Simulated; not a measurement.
# Bi2Ti2Cl6, a composed functional: a self-consistent calculation at fixed positions

Program: an electronic-structure code (development build), plane waves with its own PAW datasets. The cell is a known structure type with other elements put in, at an estimated volume. It was generated, and needn't be a real material.

## Input

Lengths are in Å, energies in eV and positions fractional. Keys for the starting density, mixing and convergence are left out.

```yaml
crystal:
  lattice:
    - [3.40292482, 5.89403652, 0.0]
    - [-3.40292482, 5.89403652, 0.0]
    - [-3.40292482, 1.96467488, 5.64147314]
  atoms:
    - { symbol: Bi, position: [0.0006, 0.9988, 0.0018] }
    - { symbol: Bi, position: [0.5006, 0.9988, 0.5018] }
    - { symbol: Ti, position: [0.2207, 0.5586, 0.6621] }
    - { symbol: Ti, position: [0.7207, 0.5586, 0.1621] }
    - { symbol: Cl, position: [0.4017, 0.6623, 0.8638] }
    - { symbol: Cl, position: [0.936, 0.5379, 0.8638] }
    - { symbol: Cl, position: [0.5261, 0.0722, 0.8638] }
    - { symbol: Cl, position: [0.436, 0.6623, 0.3638] }
    - { symbol: Cl, position: [0.0261, 0.5379, 0.3638] }
    - { symbol: Cl, position: [0.9017, 0.0722, 0.3638] }
kpoints:
  mp_grid: { grid: [3, 4, 3], shift: [0.0, 0.5, 0.0] }
magnetization:
  spin_polarized: false
scf:
  occupations: { method: fermi_dirac }
  lower_state_search: "off"
hamiltonian:
  pseudopotentials: { kind: paw }
  xc: { exchange: { slater: 0.73, rpbe: 0.27 }, correlation: pbe }
basis:
  ecutwfc: 420
```

## Result

- Free energy: -35354.2696 eV per cell, -3535.4270 eV per atom (its zero depends on the PAW datasets)
- Energy extrapolated to zero smearing: -35354.0283 eV per cell
- Valence electrons: 96
- k-points at the start of the run: 18
- Spin: not polarised

Electrons near each atom are the smooth valence density's integral over a sphere (radii in Å: Bi 1.40, Ti 1.40, Cl 1.28). The spheres may overlap, only waves up to 11 Å⁻¹ are summed, and the values aren't ionic charges.

| Atom | Electrons |
|---|---|
| Bi 1 | 12.67 |
| Bi 2 | 12.68 |
| Ti 3 | 10.95 |
| Ti 4 | 10.95 |
| Cl 5 | 6.22 |
| Cl 6 | 6.22 |
| Cl 7 | 6.23 |
| Cl 8 | 6.22 |
| Cl 9 | 6.22 |
| Cl 10 | 6.23 |

Long-wave Fourier components of the smooth valence density, as its integral over the cell times exp(-iG·r), in electrons:

| h k l | d, Å | Re | Im |
|---|---|---|---|
| 1 0 -1 | 4.837 | -1.59 | 13.8 |
| 1 1 1 | 4.837 | -1.58 | -13.8 |
| 0 1 0 | 4.837 | -1.57 | 13.8 |
| 1 0 1 | 3.437 | 25.1 | 4.88 |
| 0 1 2 | 3.437 | 25.1 | 4.88 |
| 1 1 -1 | 3.437 | 25.1 | -4.88 |
| 1 2 1 | 3.403 | 24.6 | 0.00 |
| 2 1 0 | 3.403 | 24.6 | 0.00 |
| 1 -1 -1 | 3.403 | 24.6 | 0.00 |
| 1 2 0 | 2.914 | 7.20 | 6.23 |
| 1 2 2 | 2.914 | -7.21 | 6.23 |
| 2 1 1 | 2.914 | 7.20 | -6.23 |
| 2 1 -1 | 2.914 | -7.20 | -6.23 |
| 1 -1 0 | 2.914 | -7.20 | 6.23 |

This state isn't known to be the ground state.
